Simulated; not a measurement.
# Se4Nb2Na2, PBE: a self-consistent calculation at fixed positions

Program: an electronic-structure code (development build), plane waves with its own PAW datasets. The cell is a slab in vacuum. It was generated, and needn't be a real material.

## Input

Lengths are in Å, energies in eV and positions fractional. Keys for the starting density, mixing and convergence are left out.

```yaml
crystal:
  lattice:
    - [3.481018, 0.0, 0.0]
    - [1.694497, -2.917136, 0.0]
    - [0.0, 0.0, 29.5268554]
  atoms:
    - { symbol: Se, position: [0.363393, 0.244812, 0.35141765] }
    - { symbol: Se, position: [0.666179, 0.644816, 0.61099825] }
    - { symbol: Se, position: [0.309887, 0.3186, 0.47232896] }
    - { symbol: Se, position: [0.619901, 0.613778, 0.72488492] }
    - { symbol: Nb, position: [0.996065, 0.963856, 0.41124631] }
    - { symbol: Nb, position: [0.010606, 0.928489, 0.66804808] }
    - { symbol: Na, position: [0.944848, 0.021008, 0.27511509] }
    - { symbol: Na, position: [0.938362, 0.012, 0.53842369] }
kpoints:
  mp_grid: { grid: [6, 6, 1], shift: [0.0, 0.5, 0.0] }
magnetization:
  spin_polarized: false
scf:
  occupations: { method: fermi_dirac }
hamiltonian:
  pseudopotentials: { kind: paw }
  xc: pbe
basis:
  ecutwfc: 420
```

## Result

- Free energy: -33960.1983 eV per cell, -4245.0248 eV per atom (its zero depends on the PAW datasets)
- Energy extrapolated to zero smearing: -33960.1408 eV per cell
- Valence electrons: 108
- k-points at the start of the run: 18
- Spin: not polarised

Electrons near each atom are the smooth valence density's integral over a sphere (radii in Å: Se 1.40, Nb 1.40, Na 1.40). The spheres may overlap, only waves up to 11 Å⁻¹ are summed, and the values aren't ionic charges.

| Atom | Electrons |
|---|---|
| Se 1 | 15.16 |
| Se 2 | 15.26 |
| Se 3 | 15.20 |
| Se 4 | 15.12 |
| Nb 5 | 11.31 |
| Nb 6 | 11.46 |
| Na 7 | 8.27 |
| Na 8 | 8.40 |

Long-wave Fourier components of the smooth valence density, as the integral over the cell of the density times exp(-iG·r), in electrons:

| h k l | d, Å | Re | Im |
|---|---|---|---|
| 0 0 1 | 29.527 | -67.3 | 8.12 |
| 0 0 2 | 14.763 | -3.51 | -0.77 |
| 0 0 3 | 9.842 | 26.6 | -12.2 |
| 0 0 4 | 7.382 | -3.88 | 12.3 |
| 0 0 5 | 5.905 | -9.54 | -2.28 |
| 0 0 6 | 4.921 | -0.66 | 0.05 |
| 0 0 7 | 4.218 | 2.34 | -9.01 |
| 0 0 8 | 3.691 | 12.8 | 14.8 |
| 0 0 9 | 3.281 | -14.7 | -8.67 |
| 1 0 0 | 3.010 | 1.36 | 3.00 |
| 1 0 1 | 2.994 | -22.1 | -3.56 |
| 1 0 -1 | 2.994 | 17.3 | 11.0 |
| 1 1 0 | 2.969 | 6.57 | 1.41 |
| 1 1 1 | 2.954 | 23.1 | -3.49 |

This state isn't known to be the ground state.
